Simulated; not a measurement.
# DyH2Ge2, r2SCAN: a self-consistent calculation at fixed positions

Program: an electronic-structure code (development build), plane waves with its own PAW datasets. The cell is a known structure type with other elements put in, at an estimated volume. It was generated, and needn't be a real material.

## Input

Lengths are in Å, energies in eV and positions fractional. Keys for the starting density, mixing and convergence are left out.

```yaml
crystal:
  lattice:
    - [0.0, 3.812783, 0.0]
    - [3.812783, 0.0, 0.0]
    - [1.906392, 1.906392, -5.088562]
  atoms:
    - { symbol: Dy, position: [0.0, 0.0, 0.0] }
    - { symbol: H, position: [0.75, 0.25, 0.5] }
    - { symbol: H, position: [0.25, 0.75, 0.5] }
    - { symbol: Ge, position: [0.375, 0.375, 0.25] }
    - { symbol: Ge, position: [0.625, 0.625, 0.75] }
kpoints:
  mp_grid: { grid: [5, 5, 4], shift: [0.5, 0.5, 0.0] }
magnetization:
  spin_polarized: false
scf:
  occupations: { method: cold, width: 0.024 }
hamiltonian:
  pseudopotentials: { kind: paw }
  xc: r2scan
basis:
  ecutwfc: 500
```

## Result

- Free energy: -19249.5432 eV per cell, -3849.9086 eV per atom (its zero depends on the PAW datasets)
- Energy extrapolated to zero smearing: -19249.5428 eV per cell
- Valence electrons: 50
- k-points at the start of the run: 33
- Spin: not polarised

Electrons near each atom are the smooth valence density's integral over a sphere (radii in Å: Dy 1.40, H 0.66, Ge 1.40). The spheres may overlap, only waves up to 11 Å⁻¹ are summed, and the values aren't ionic charges.

| Atom | Electrons |
|---|---|
| Dy 1 | 17.91 |
| H 2 | 0.51 |
| H 3 | 0.51 |
| Ge 4 | 12.94 |
| Ge 5 | 12.94 |

Long-wave Fourier components of the smooth valence density, as its integral over the cell times exp(-iG·r), in electrons:

| h k l | d, Å | Re | Im |
|---|---|---|---|
| 0 0 1 | 5.089 | 14.9 | 0.00 |
| 0 1 0 | 3.570 | -0.97 | 0.00 |
| 1 0 0 | 3.570 | -0.97 | 0.00 |
| 0 1 1 | 3.570 | -0.97 | 0.00 |
| 1 0 1 | 3.570 | -0.97 | 0.00 |
| 1 1 1 | 2.696 | 28.4 | 0.00 |
| 1 -1 0 | 2.696 | 28.4 | 0.00 |
| 0 0 2 | 2.544 | -5.18 | 0.00 |
| 0 1 -1 | 2.534 | 23.4 | 0.00 |
| 1 0 -1 | 2.534 | 23.4 | 0.00 |
| 0 1 2 | 2.534 | 23.4 | 0.00 |
| 1 0 2 | 2.534 | 23.4 | 0.00 |
| 1 1 0 | 2.382 | 11.5 | 0.00 |
| 1 1 2 | 2.382 | 11.5 | 0.00 |

This state isn't known to be the ground state.
